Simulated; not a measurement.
# Ga2Cl2, a composed functional: a self-consistent calculation at fixed positions

Program: an electronic-structure code (development build), plane waves with its own PAW datasets. The cell is a known structure type with other elements put in, at an estimated volume. It was generated, and needn't be a real material.

## Input

Lengths are in Å, energies in eV and positions fractional. Keys for the starting density, mixing and convergence are left out.

```yaml
crystal:
  lattice:
    - [3.820229, 0.0, 0.0]
    - [-1.910114, 3.308418, 0.0]
    - [0.0, 0.0, 6.155835]
  atoms:
    - { symbol: Ga, position: [0.33333, 0.66667, 0.0] }
    - { symbol: Ga, position: [0.66666, 0.33333, 0.5] }
    - { symbol: Cl, position: [0.33333, 0.66667, 0.385] }
    - { symbol: Cl, position: [0.66666, 0.33333, 0.885] }
kpoints:
  mp_grid: { grid: [5, 5, 3], shift: [0.0, 0.0, 0.0] }
magnetization:
  spin_polarized: false
scf:
  occupations: { method: fermi_dirac }
  lower_state_search: "off"
hamiltonian:
  pseudopotentials: { kind: paw }
  xc: { exchange: { rpw86: 0.45, b88: 0.55 }, correlation: pbe }
basis:
  ecutwfc: 420
```

## Result

- Free energy: -9778.3283 eV per cell, -2444.5821 eV per atom (its zero depends on the PAW datasets)
- Energy extrapolated to zero smearing: -9778.3271 eV per cell
- Valence electrons: 40
- k-points at the start of the run: 10
- Spin: not polarised

Electrons near each atom are the smooth valence density's integral over a sphere (radii in Å: Ga 1.40, Cl 1.28). The spheres may overlap, only waves up to 11 Å⁻¹ are summed, and the values aren't ionic charges.

| Atom | Electrons |
|---|---|
| Ga 1 | 12.33 |
| Ga 2 | 12.33 |
| Cl 3 | 6.46 |
| Cl 4 | 6.46 |

Long-wave Fourier components of the smooth valence density, as the integral over the cell of the density times exp(-iG·r), in electrons:

| h k l | d, Å | Re | Im |
|---|---|---|---|
| 0 1 0 | 3.308 | -13.5 | 0.00 |
| 1 0 0 | 3.308 | -13.5 | 0.00 |
| 1 -1 0 | 3.308 | -13.5 | 0.00 |
| 0 0 2 | 3.078 | 19.4 | 7.22 |
| 0 1 1 | 2.914 | 3.86 | 11.2 |
| 0 1 -1 | 2.914 | -3.86 | 11.2 |
| 1 0 1 | 2.914 | -3.86 | -11.2 |
| 1 0 -1 | 2.914 | 3.86 | -11.2 |
| 1 -1 1 | 2.914 | 3.86 | 11.2 |
| 1 -1 -1 | 2.914 | -3.86 | 11.2 |
| 0 1 2 | 2.253 | -7.92 | -2.00 |
| 0 1 -2 | 2.253 | -7.92 | 2.00 |
| 1 0 2 | 2.253 | -7.92 | -2.00 |
| 1 0 -2 | 2.253 | -7.92 | 2.00 |

This state isn't known to be the ground state.
